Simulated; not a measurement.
# Ba2O6MnTe, r2SCAN: a self-consistent calculation at fixed positions

Program: an electronic-structure code (development build), plane waves with its own PAW datasets. The cell is a known structure type with other elements put in, at an estimated volume. It was generated, and needn't be a real material.

## Input

Lengths are in Å, energies in eV and positions fractional. Keys for the starting density, mixing and convergence are left out.

```yaml
crystal:
  lattice:
    - [0.0, 4.288744, 4.288744]
    - [4.288744, 0.0, 4.288744]
    - [4.288744, 4.288744, 0.0]
  atoms:
    - { symbol: Ba, position: [0.25, 0.25, 0.25] }
    - { symbol: Ba, position: [0.75, 0.75, 0.75] }
    - { symbol: O, position: [0.75, 0.25, 0.25] }
    - { symbol: O, position: [0.25, 0.75, 0.25] }
    - { symbol: O, position: [0.25, 0.75, 0.75] }
    - { symbol: O, position: [0.75, 0.25, 0.75] }
    - { symbol: O, position: [0.25, 0.25, 0.75] }
    - { symbol: O, position: [0.75, 0.75, 0.25] }
    - { symbol: Mn, position: [0.0, 0.0, 0.0] }
    - { symbol: Te, position: [0.5, 0.5, 0.5] }
kpoints:
  mp_grid: { grid: [4, 4, 4], shift: [0.0, 0.0, 0.0] }
magnetization:
  spin_polarized: false
scf:
  occupations: { method: cold, width: 0.0358 }
  lower_state_search: "off"
hamiltonian:
  pseudopotentials: { kind: paw }
  xc: r2scan
basis:
  ecutwfc: 500
```

## Result

- Free energy: -26241.5142 eV per cell, -2624.1514 eV per atom (its zero depends on the PAW datasets)
- Energy extrapolated to zero smearing: -26241.5137 eV per cell
- Valence electrons: 87
- k-points at the start of the run: 8
- Spin: not polarised

Electrons near each atom are the smooth valence density's integral over a sphere (radii in Å: Ba 1.40, O 0.95, Mn 1.40, Te 1.40). The spheres may overlap, only waves up to 11 Å⁻¹ are summed, and the values aren't ionic charges.

| Atom | Electrons |
|---|---|
| Ba 1 | 7.31 |
| Ba 2 | 7.31 |
| O 3 | 5.61 |
| O 4 | 5.61 |
| O 5 | 5.61 |
| O 6 | 5.61 |
| O 7 | 5.61 |
| O 8 | 5.61 |
| Mn 9 | 14.19 |
| Te 10 | 14.07 |

Long-wave Fourier components of the smooth valence density, as its integral over the cell times exp(-iG·r), in electrons:

| h k l | d, Å | Re | Im |
|---|---|---|---|
| 0 0 1 | 4.952 | 0.23 | 0.00 |
| 0 1 0 | 4.952 | 0.23 | 0.00 |
| 1 0 0 | 4.952 | 0.23 | 0.00 |
| 1 1 1 | 4.952 | 0.23 | 0.00 |
| 0 1 1 | 4.289 | 23.1 | 0.00 |
| 1 0 1 | 4.289 | 23.1 | 0.00 |
| 1 1 0 | 4.289 | 23.1 | 0.00 |
| 0 1 -1 | 3.033 | 17.3 | 0.00 |
| 1 0 -1 | 3.033 | 17.3 | 0.00 |
| 1 1 2 | 3.033 | 17.3 | 0.00 |
| 1 2 1 | 3.033 | 17.3 | 0.00 |
| 1 -1 0 | 3.033 | 17.3 | 0.00 |
| 2 1 1 | 3.033 | 17.3 | 0.00 |
| 0 1 2 | 2.586 | 1.26 | 0.00 |

This state isn't known to be the ground state.
